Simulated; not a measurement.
# Ti2As2, PBE +U: a self-consistent calculation at fixed positions

Program: an electronic-structure code (development build), plane waves with its own PAW datasets. The cell is a known structure type with other elements put in, at an estimated volume. It was generated, and needn't be a real material.

## Input

Lengths are in Å, energies in eV and positions fractional. Keys for the starting density, mixing and convergence are left out.

```yaml
crystal:
  lattice:
    - [5.09842412, 2.54921206, 2.54921206]
    - [2.54921206, 5.09842412, 2.54921206]
    - [2.54921206, 2.54921206, 5.09842412]
  atoms:
    - { symbol: Ti, position: [0.0, 0.0, 0.0], spin: 1.0 }
    - { symbol: Ti, position: [0.5, 0.5, 0.5], spin: -1.0 }
    - { symbol: As, position: [0.25, 0.25, 0.25] }
    - { symbol: As, position: [0.75, 0.75, 0.75] }
kpoints:
  mp_grid: { grid: [6, 6, 6], shift: [0.0, 0.0, 0.0] }
magnetization:
  spin_polarized: true
scf:
  occupations: { method: gaussian, width: 0.0248 }
hamiltonian:
  pseudopotentials: { kind: paw }
  xc: pbe
  hubbard:
    sites: [{ species: Ti, l: d, u_eff: 6.12 }]
    projectors: all-electron-ortho-atomic
basis:
  ecutwfc: 420
```

## Result

- Free energy: -14704.5970 eV per cell, -3676.1492 eV per atom (its zero depends on the PAW datasets)
- Energy extrapolated to zero smearing: -14704.5969 eV per cell
- Valence electrons: 54
- k-points at the start of the run: 112 (the crystal's symmetry wasn't imposed)
- Spin: collinear
- Total spin moment of the cell: about 0.0 μB

Electrons near each atom are the smooth valence density's integral over a sphere (radii in Å: Ti 1.40, As 1.40). The spheres may overlap, only waves up to 11 Å⁻¹ are summed, and the values aren't ionic charges. The spin moments are the program's own, from other spheres that don't overlap.

| Atom | Electrons | Spin moment, μB |
|---|---|---|
| Ti 1 | 11.00 | 1.00 |
| Ti 2 | 11.00 | -0.96 |
| As 3 | 14.61 | -0.01 |
| As 4 | 14.61 | -0.01 |

Long-wave Fourier components of the smooth valence density, as the integral over the cell of the density times exp(-iG·r), in electrons:

| h k l | d, Å | Re | Im |
|---|---|---|---|
| 0 0 1 | 3.075 | -0.07 | 0.00 |
| 0 1 0 | 3.075 | -0.07 | 0.00 |
| 1 0 0 | 3.075 | -0.05 | 0.00 |
| 0 1 1 | 2.944 | -5.72 | 0.00 |
| 1 1 0 | 2.944 | -5.79 | 0.00 |
| 1 0 1 | 2.944 | -5.79 | 0.00 |
| 2 2 2 | 2.944 | -5.81 | 0.00 |
| 1 1 2 | 2.549 | 30.6 | 0.00 |
| 1 2 1 | 2.549 | 30.6 | 0.00 |
| 2 1 1 | 2.549 | 30.5 | 0.00 |
| 1 2 2 | 2.339 | 0.19 | 0.00 |
| 2 2 1 | 2.339 | 0.02 | 0.00 |
| 2 1 2 | 2.339 | 0.02 | 0.00 |
| 3 3 3 | 1.962 | 0.16 | 0.00 |

This state isn't known to be the ground state.
